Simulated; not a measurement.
# Eu2Cl8Mn3, r2SCAN: a self-consistent calculation at fixed positions

Program: an electronic-structure code (development build), plane waves with its own PAW datasets. The cell is a known structure type with other elements put in, at an estimated volume. It was generated, and needn't be a real material.

## Input

Lengths are in Å, energies in eV and positions fractional. Keys for the starting density, mixing and convergence are left out.

```yaml
crystal:
  lattice:
    - [7.704126, 0.0, 0.0]
    - [-3.852063, 6.671973, 0.0]
    - [-3.852063, 2.223991, 6.747379]
  atoms:
    - { symbol: Eu, position: [0.157, 0.843, 0.471] }
    - { symbol: Eu, position: [0.843, 0.157, 0.529] }
    - { symbol: Cl, position: [0.9039, 0.0961, 0.2156] }
    - { symbol: Cl, position: [0.9039, 0.5922, 0.2156] }
    - { symbol: Cl, position: [0.4078, 0.0961, 0.2156] }
    - { symbol: Cl, position: [0.0961, 0.9039, 0.7844] }
    - { symbol: Cl, position: [0.5922, 0.9039, 0.7844] }
    - { symbol: Cl, position: [0.0961, 0.4078, 0.7844] }
    - { symbol: Mn, position: [0.5, 0.0, 0.0] }
    - { symbol: Mn, position: [0.0, 0.5, 0.0] }
    - { symbol: Mn, position: [0.5, 0.5, 0.0] }
    - { symbol: Cl, position: [0.4072, 0.5928, 0.2216] }
    - { symbol: Cl, position: [0.5928, 0.4072, 0.7784] }
kpoints:
  mp_grid: { grid: [3, 3, 3], shift: [0.0, 0.0, 0.0] }
magnetization:
  spin_polarized: false
scf:
  occupations: { method: fermi_dirac }
  lower_state_search: standard
hamiltonian:
  pseudopotentials: { kind: paw }
  xc: r2scan
basis:
  ecutwfc: 500
```

## Result

- Free energy: -37937.8962 eV per cell, -2918.2997 eV per atom (its zero depends on the PAW datasets)
- Energy extrapolated to zero smearing: -37937.6375 eV per cell
- Valence electrons: 135
- k-points at the start of the run: 14 (the crystal's symmetry wasn't imposed)
- Spin: not polarised

Electrons near each atom are the smooth valence density's integral over a sphere (radii in Å: Eu 1.40, Cl 1.28, Mn 1.40). The spheres may overlap, only waves up to 11 Å⁻¹ are summed, and the values aren't ionic charges.

| Atom | Electrons |
|---|---|
| Eu 1 | 14.70 |
| Eu 2 | 14.70 |
| Cl 3 | 6.25 |
| Cl 4 | 6.25 |
| Cl 5 | 6.25 |
| Cl 6 | 6.25 |
| Cl 7 | 6.25 |
| Cl 8 | 6.25 |
| Mn 9 | 13.93 |
| Mn 10 | 13.94 |
| Mn 11 | 13.94 |
| Cl 12 | 6.19 |
| Cl 13 | 6.19 |

Long-wave Fourier components of the smooth valence density, as its integral over the cell times exp(-iG·r), in electrons:

| h k l | d, Å | Re | Im |
|---|---|---|---|
| 0 0 1 | 6.747 | 22.7 | 0.00 |
| 0 1 0 | 6.337 | 1.83 | 0.00 |
| 1 0 0 | 6.337 | 1.84 | 0.00 |
| 1 -1 -1 | 6.337 | 1.84 | 0.00 |
| 0 1 1 | 5.571 | -24.0 | 0.00 |
| 1 0 -1 | 5.571 | -24.0 | 0.00 |
| 1 -1 0 | 5.571 | -24.0 | 0.00 |
| 0 1 -1 | 4.032 | -28.0 | 0.00 |
| 1 0 1 | 4.032 | -28.0 | 0.00 |
| 1 -1 -2 | 4.032 | -28.0 | 0.00 |
| 1 1 0 | 3.852 | 11.6 | 0.00 |
| 1 -2 -1 | 3.852 | 11.6 | 0.00 |
| 2 -1 -1 | 3.852 | 11.6 | 0.00 |
| 0 1 2 | 3.461 | -6.47 | 0.00 |

This state isn't known to be the ground state.
